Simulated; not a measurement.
# S12P4Tl4Pt, r2SCAN: a self-consistent calculation at fixed positions

Program: an electronic-structure code (development build), plane waves with its own PAW datasets. The cell is a crystal's, with a point defect. It was generated, and needn't be a real material.

## Input

Lengths are in Å, energies in eV and positions fractional. Keys for the starting density, mixing and convergence are left out.

```yaml
crystal:
  lattice:
    - [-0.358968, 7.113394, 9.534779]
    - [3.849859, -3.367287, 4.464797]
    - [3.861211, 3.167251, -4.627641]
  atoms:
    - { symbol: S, position: [0.250795, 0.047436, 0.560397] }
    - { symbol: S, position: [0.745394, 0.537747, 0.070472] }
    - { symbol: S, position: [0.257911, 0.439184, 0.965702] }
    - { symbol: S, position: [0.741557, 0.948498, 0.453676] }
    - { symbol: P, position: [0.168705, 0.167308, 0.816679] }
    - { symbol: P, position: [0.66131, 0.64797, 0.319564] }
    - { symbol: P, position: [0.346136, 0.314734, 0.65358] }
    - { symbol: P, position: [0.836142, 0.826094, 0.170731] }
    - { symbol: Tl, position: [0.99833, 0.720518, 0.73073] }
    - { symbol: Tl, position: [0.484852, 0.244375, 0.222201] }
    - { symbol: Tl, position: [0.004189, 0.253893, 0.249387] }
    - { symbol: Tl, position: [0.501307, 0.764141, 0.77662] }
    - { symbol: S, position: [0.228207, 0.992402, 0.023067] }
    - { symbol: S, position: [0.740555, 0.490642, 0.52076] }
    - { symbol: S, position: [0.490301, 0.761444, 0.274395] }
    - { symbol: S, position: [0.983922, 0.229666, 0.757394] }
    - { symbol: S, position: [0.246228, 0.500878, 0.459821] }
    - { symbol: S, position: [0.771294, 0.999732, 0.999799] }
    - { symbol: S, position: [0.025311, 0.739443, 0.244868] }
    - { symbol: S, position: [0.492284, 0.270632, 0.727765] }
    - { symbol: Pt, position: [0.283797, 0.699251, 0.320701] }
kpoints:
  mp_grid: { grid: [2, 3, 3], shift: [0.0, 0.5, 0.0] }
magnetization:
  spin_polarized: false
scf:
  occupations: { method: methfessel_paxton, width: 0.0314 }
  lower_state_search: "off"
hamiltonian:
  pseudopotentials: { kind: paw }
  xc: r2scan
total_charge: -2
basis:
  ecutwfc: 500
```

## Result

- Free energy: -72264.4977 eV per cell, -3441.1666 eV per atom (its zero depends on the PAW datasets)
- Energy extrapolated to zero smearing: -72264.4975 eV per cell
- Valence electrons: 164
- k-points at the start of the run: 10
- Spin: not polarised

Electrons near each atom are the smooth valence density's integral over a sphere (radii in Å: S 1.32, P 1.39, Tl 1.40, Pt 1.40). The spheres may overlap, only waves up to 11 Å⁻¹ are summed, and the values aren't ionic charges.

| Atom | Electrons |
|---|---|
| S 1 | 5.76 |
| S 2 | 5.58 |
| S 3 | 5.58 |
| S 4 | 5.40 |
| P 5 | 5.49 |
| P 6 | 5.73 |
| P 7 | 6.01 |
| P 8 | 5.39 |
| Tl 9 | 11.15 |
| Tl 10 | 11.18 |
| Tl 11 | 11.17 |
| Tl 12 | 11.17 |
| S 13 | 5.45 |
| S 14 | 5.53 |
| S 15 | 5.52 |
| S 16 | 5.37 |
| S 17 | 5.86 |
| S 18 | 5.66 |
| S 19 | 5.32 |
| S 20 | 5.97 |
| Pt 21 | 17.36 |

Long-wave Fourier components of the smooth valence density, as its integral over the cell times exp(-iG·r), in electrons:

| h k l | d, Å | Re | Im |
|---|---|---|---|
| 1 0 0 | 11.323 | -3.47 | -19.1 |
| 0 1 0 | 6.294 | -6.02 | 14.0 |
| 0 0 1 | 6.195 | -5.76 | -16.6 |
| 1 0 -1 | 6.045 | 5.11 | 3.61 |
| 1 1 0 | 5.820 | 1.48 | 1.08 |
| 2 0 0 | 5.661 | 2.34 | 7.51 |
| 1 1 -1 | 5.512 | -7.51 | 12.5 |
| 0 1 -1 | 5.337 | 4.36 | -12.5 |
| 1 -1 0 | 5.230 | 4.61 | 6.52 |
| 1 0 1 | 4.979 | 0.79 | 8.69 |
| 2 0 -1 | 4.752 | 3.08 | -15.4 |
| 2 1 -1 | 4.647 | 29.7 | 6.64 |
| 2 1 0 | 4.499 | 1.66 | -12.9 |
| 1 -1 1 | 4.347 | 14.1 | 8.43 |

This state isn't known to be the ground state.
